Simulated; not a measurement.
# W2F8Pd2, r2SCAN +U: a self-consistent calculation at fixed positions

Program: an electronic-structure code (development build), plane waves with its own PAW datasets. The cell is a known structure type with other elements put in, at an estimated volume. It was generated, and needn't be a real material.

## Input

Lengths are in Å, energies in eV and positions fractional. Keys for the starting density, mixing and convergence are left out.

```yaml
crystal:
  lattice:
    - [0.0, 5.534402, 0.0]
    - [5.534402, 0.0, 0.0]
    - [2.767201, 2.767201, -5.306041]
  atoms:
    - { symbol: W, position: [0.25, 0.25, 0.5] }
    - { symbol: W, position: [0.75, 0.75, 0.5] }
    - { symbol: F, position: [0.781, 0.281, 0.762] }
    - { symbol: F, position: [0.281, 0.457, 0.762] }
    - { symbol: F, position: [0.457, 0.957, 0.762] }
    - { symbol: F, position: [0.957, 0.781, 0.762] }
    - { symbol: F, position: [0.719, 0.543, 0.238] }
    - { symbol: F, position: [0.219, 0.719, 0.238] }
    - { symbol: F, position: [0.043, 0.219, 0.238] }
    - { symbol: F, position: [0.543, 0.043, 0.238] }
    - { symbol: Pd, position: [0.5, 0.0, 0.0] }
    - { symbol: Pd, position: [0.0, 0.5, 0.0] }
kpoints:
  mp_grid: { grid: [4, 4, 4], shift: [0.0, 0.0, 0.0] }
magnetization:
  spin_polarized: false
scf:
  occupations: { method: fermi_dirac }
  lower_state_search: "off"
hamiltonian:
  pseudopotentials: { kind: paw }
  xc: r2scan
  hubbard:
    projectors: all-electron-ortho-atomic
    sites: [{ species: Pd, l: d, u_eff: 2.3 }]
basis:
  ecutwfc: 500
```

## Result

- Free energy: -41223.6853 eV per cell, -3435.3071 eV per atom (its zero depends on the PAW datasets)
- Energy extrapolated to zero smearing: -41223.4903 eV per cell
- Valence electrons: 120
- k-points at the start of the run: 13
- Spin: not polarised

Electrons near each atom are the smooth valence density's integral over a sphere (radii in Å: W 1.40, F 0.96, Pd 1.40). The spheres may overlap, only waves up to 11 Å⁻¹ are summed, and the values aren't ionic charges.

| Atom | Electrons |
|---|---|
| W 1 | 11.75 |
| W 2 | 11.75 |
| F 3 | 6.81 |
| F 4 | 6.81 |
| F 5 | 6.81 |
| F 6 | 6.81 |
| F 7 | 6.81 |
| F 8 | 6.81 |
| F 9 | 6.81 |
| F 10 | 6.81 |
| Pd 11 | 18.95 |
| Pd 12 | 18.95 |

Eigenvalues of the Hubbard occupation matrices (for one spin):

- Pd 11 4d: 0.38 0.95 0.98 0.98 0.98
- Pd 12 4d: 0.38 0.95 0.98 0.98 0.98

Long-wave Fourier components of the smooth valence density, as its integral over the cell times exp(-iG·r), in electrons:

| h k l | d, Å | Re | Im |
|---|---|---|---|
| 0 0 1 | 5.306 | 12.8 | 0.00 |
| 1 1 1 | 3.913 | -22.2 | 0.00 |
| 1 -1 0 | 3.913 | -22.2 | 0.00 |
| 1 1 0 | 3.150 | -40.1 | 0.00 |
| 1 1 2 | 3.150 | -40.1 | 0.00 |
| 1 -1 1 | 3.150 | -40.1 | 0.00 |
| 1 -1 -1 | 3.150 | -40.1 | 0.00 |
| 0 2 1 | 2.767 | 16.4 | 0.00 |
| 2 0 1 | 2.767 | 16.4 | 0.00 |
| 0 0 2 | 2.653 | -6.09 | 0.00 |
| 0 2 0 | 2.454 | 6.40 | 0.00 |
| 0 2 2 | 2.454 | 6.40 | 0.00 |
| 2 0 0 | 2.454 | 6.40 | 0.00 |
| 2 0 2 | 2.454 | 6.40 | 0.00 |

This state isn't known to be the ground state.
